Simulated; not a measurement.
# Sn3Pr, PBE: a self-consistent calculation at fixed positions

Program: an electronic-structure code (development build), plane waves with its own PAW datasets. The cell is strained, with displaced atoms. It was generated, and needn't be a real material.

## Input

Lengths are in Å, energies in eV and positions fractional. Keys for the starting density, mixing and convergence are left out.

```yaml
crystal:
  lattice:
    - [4.782569, -0.069247, 0.082969]
    - [-0.069247, 4.678836, 0.008189]
    - [0.082969, 0.008189, 4.880564]
  atoms:
    - { symbol: Sn, position: [0.006092, 0.494864, 0.451226] }
    - { symbol: Sn, position: [0.506345, 0.955121, 0.482808] }
    - { symbol: Sn, position: [0.469587, 0.507423, 0.050987] }
    - { symbol: Pr, position: [0.030714, 0.045683, 0.029503], spin: 2.0 }
kpoints:
  mp_grid: { grid: [4, 4, 4], shift: [0.5, 0.0, 0.5] }
magnetization:
  spin_polarized: true
scf:
  occupations: { method: fermi_dirac }
hamiltonian:
  pseudopotentials: { kind: paw }
  xc: pbe
basis:
  ecutwfc: 420
```

## Result

- Free energy: -25008.6521 eV per cell, -6252.1630 eV per atom (its zero depends on the PAW datasets)
- Energy extrapolated to zero smearing: -25008.5616 eV per cell
- Valence electrons: 55
- k-points at the start of the run: 32
- Spin: collinear
- Total spin moment of the cell: about 2.3 μB

Electrons near each atom are the smooth valence density's integral over a sphere (radii in Å: Sn 1.40, Pr 1.40). The spheres may overlap, only waves up to 11 Å⁻¹ are summed, and the values aren't ionic charges. The spin moments are the program's own, from other spheres that don't overlap.

| Atom | Electrons | Spin moment, μB |
|---|---|---|
| Sn 1 | 12.29 | 0.01 |
| Sn 2 | 12.23 | 0.00 |
| Sn 3 | 12.30 | 0.00 |
| Pr 4 | 10.53 | 2.14 |

Long-wave Fourier components of the smooth valence density, as its integral over the cell times exp(-iG·r), in electrons:

| h k l | d, Å | Re | Im |
|---|---|---|---|
| 0 0 1 | 4.878 | -2.10 | -9.73 |
| 1 0 0 | 4.779 | -1.95 | -3.82 |
| 0 1 0 | 4.677 | -2.81 | 0.63 |
| 1 0 1 | 3.474 | -2.54 | -3.21 |
| 1 -1 0 | 3.393 | -2.24 | 6.21 |
| 0 1 1 | 3.383 | -2.48 | -0.25 |
| 0 1 -1 | 3.369 | -2.35 | -7.02 |
| 1 0 -1 | 3.357 | -0.92 | -2.68 |
| 1 1 0 | 3.295 | -3.09 | -3.74 |
| 1 -1 1 | 2.814 | 27.7 | -0.95 |
| 1 1 1 | 2.765 | 25.6 | 0.43 |
| 1 -1 -1 | 2.758 | 24.9 | -0.53 |
| 1 1 -1 | 2.697 | 25.4 | 0.63 |
| 0 0 2 | 2.439 | 20.9 | -0.25 |

This state isn't known to be the ground state. An open f shell has many self-consistent states, and a run often ends in a higher one.
